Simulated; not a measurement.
# Sb4Ho4, a composed functional: a self-consistent calculation at fixed positions

Program: an electronic-structure code (development build), plane waves with its own PAW datasets. The cell is a known structure type with other elements put in, then strained and with its atoms displaced. It was generated, and needn't be a real material.

## Input

Lengths are in Å, energies in eV and positions fractional. Keys for the starting density, mixing and convergence are left out.

```yaml
crystal:
  lattice:
    - [2.117769, 3.609514, 0.022686]
    - [-2.089021, 3.592916, 0.030182]
    - [-0.025261, 0.102858, 14.092041]
  atoms:
    - { symbol: Sb, position: [0.993584, 0.966841, 0.015578] }
    - { symbol: Sb, position: [0.998206, 0.986981, 0.532922] }
    - { symbol: Sb, position: [0.273405, 0.430619, 0.777994] }
    - { symbol: Sb, position: [0.561894, 0.759471, 0.227305] }
    - { symbol: Ho, position: [0.351321, 0.326202, 0.126568] }
    - { symbol: Ho, position: [0.625876, 0.695003, 0.613994] }
    - { symbol: Ho, position: [0.308434, 0.31971, 0.372884] }
    - { symbol: Ho, position: [0.599653, 0.705635, 0.880719] }
kpoints:
  mp_grid: { grid: [5, 5, 2], shift: [0.5, 0.0, 0.5] }
magnetization:
  spin_polarized: false
scf:
  occupations: { method: fermi_dirac }
  lower_state_search: "off"
hamiltonian:
  pseudopotentials: { kind: paw }
  xc:
    exchange: { pbe: { weight: 1.0, kappa: 0.982, mu: 0.1275 } }
    correlation: pbesol
basis:
  ecutwfc: 420
```

## Result

- Free energy: -70506.3998 eV per cell, -8813.3000 eV per atom (its zero depends on the PAW datasets)
- Energy extrapolated to zero smearing: -70505.0976 eV per cell
- Valence electrons: 144
- k-points at the start of the run: 25
- Spin: not polarised

Electrons near each atom are the smooth valence density's integral over a sphere (radii in Å: Sb 1.40, Ho 1.40). The spheres may overlap, only waves up to 11 Å⁻¹ are summed, and the values aren't ionic charges.

| Atom | Electrons |
|---|---|
| Sb 1 | 13.36 |
| Sb 2 | 13.51 |
| Sb 3 | 13.33 |
| Sb 4 | 13.47 |
| Ho 5 | 19.34 |
| Ho 6 | 19.20 |
| Ho 7 | 18.89 |
| Ho 8 | 19.15 |

Long-wave Fourier components of the smooth valence density, as its integral over the cell times exp(-iG·r), in electrons:

| h k l | d, Å | Re | Im |
|---|---|---|---|
| 0 0 1 | 14.091 | 4.48 | -0.39 |
| 0 0 2 | 7.045 | 3.09 | -7.14 |
| 0 0 3 | 4.697 | -10.6 | 8.41 |
| 1 0 0 | 3.645 | -28.2 | -12.5 |
| 0 1 0 | 3.620 | -11.1 | 10.6 |
| 1 1 0 | 3.601 | -16.0 | 0.69 |
| 1 0 1 | 3.533 | -22.9 | 2.81 |
| 1 0 -1 | 3.525 | 13.1 | -5.24 |
| 0 0 4 | 3.523 | -26.7 | -14.6 |
| 0 1 1 | 3.515 | -25.2 | -3.22 |
| 1 1 1 | 3.501 | 19.8 | 10.8 |
| 0 1 -1 | 3.497 | 22.9 | 7.18 |
| 1 1 -1 | 3.477 | -14.7 | -3.33 |
| 1 0 2 | 3.243 | 33.8 | 6.45 |

This state isn't known to be the ground state.
